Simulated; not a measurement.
# Mg2F4, Hartree-Fock: a self-consistent calculation at fixed positions

Program: an electronic-structure code (development build), plane waves with its own PAW datasets. The cell is strained, with displaced atoms. It was generated, and needn't be a real material.

## Input

Lengths are in Å, energies in eV and positions fractional. Keys for the starting density, mixing and convergence are left out.

```yaml
crystal:
  lattice:
    - [4.691913, 0.009336, 0.01378]
    - [0.009336, 4.650498, -0.008133]
    - [0.009093, -0.005367, 3.093277]
  atoms:
    - { symbol: Mg, position: [0.980019, 0.999046, 0.994392] }
    - { symbol: Mg, position: [0.4827, 0.478645, 0.472798] }
    - { symbol: F, position: [0.297045, 0.297137, 0.031411] }
    - { symbol: F, position: [0.207029, 0.788199, 0.459388] }
    - { symbol: F, position: [0.709426, 0.701642, 0.013489] }
    - { symbol: F, position: [0.806703, 0.220224, 0.520147] }
kpoints:
  mp_grid: { grid: [2, 2, 4], shift: [0, 0, 0] }
magnetization:
  spin_polarized: false
scf:
  occupations: { method: methfessel_paxton, width: 0.025 }
hamiltonian:
  pseudopotentials: { kind: paw }
  xc: hf
basis:
  ecutwfc: 420
```

## Result

The hybrid ran on the mesh above. Its free energy and density were then corrected to a 4×4×6 mesh, by adding the change that a PBE run showed between the two meshes.

- Free energy: -7037.6989 eV per cell, -1172.9498 eV per atom (its zero depends on the PAW datasets)
- Valence electrons: 48
- k-points at the start of the run: 12
- Spin: not polarised

Electrons near each atom are the smooth valence density's integral over a sphere (radii in Å: Mg 1.40, F 0.96). The spheres may overlap, only waves up to 11 Å⁻¹ are summed, and the values aren't ionic charges.

| Atom | Electrons |
|---|---|
| Mg 1 | 9.63 |
| Mg 2 | 9.89 |
| F 3 | 6.90 |
| F 4 | 6.87 |
| F 5 | 6.88 |
| F 6 | 6.89 |

Long-wave Fourier components of the smooth valence density, as its integral over the cell times exp(-iG·r), in electrons:

| h k l | d, Å | Re | Im |
|---|---|---|---|
| 1 0 0 | 4.692 | 0.45 | 0.03 |
| 0 1 0 | 4.650 | -1.03 | -1.08 |
| 1 1 0 | 3.309 | 16.1 | 2.09 |
| 1 -1 0 | 3.296 | 16.1 | 0.57 |
| 0 0 1 | 3.093 | 0.20 | -3.33 |
| 1 0 1 | 2.590 | 4.65 | 3.35 |
| 0 1 -1 | 2.580 | 6.79 | -0.44 |
| 1 0 -1 | 2.575 | 9.79 | 0.04 |
| 0 1 1 | 2.571 | 9.18 | 2.77 |
| 2 0 0 | 2.346 | -3.41 | 3.98 |
| 0 2 0 | 2.325 | -3.94 | 2.17 |
| 1 -1 1 | 2.263 | 16.1 | -1.16 |
| 1 1 1 | 2.262 | -15.8 | -0.25 |
| 1 1 -1 | 2.258 | -17.1 | 0.39 |

This state isn't known to be the ground state.
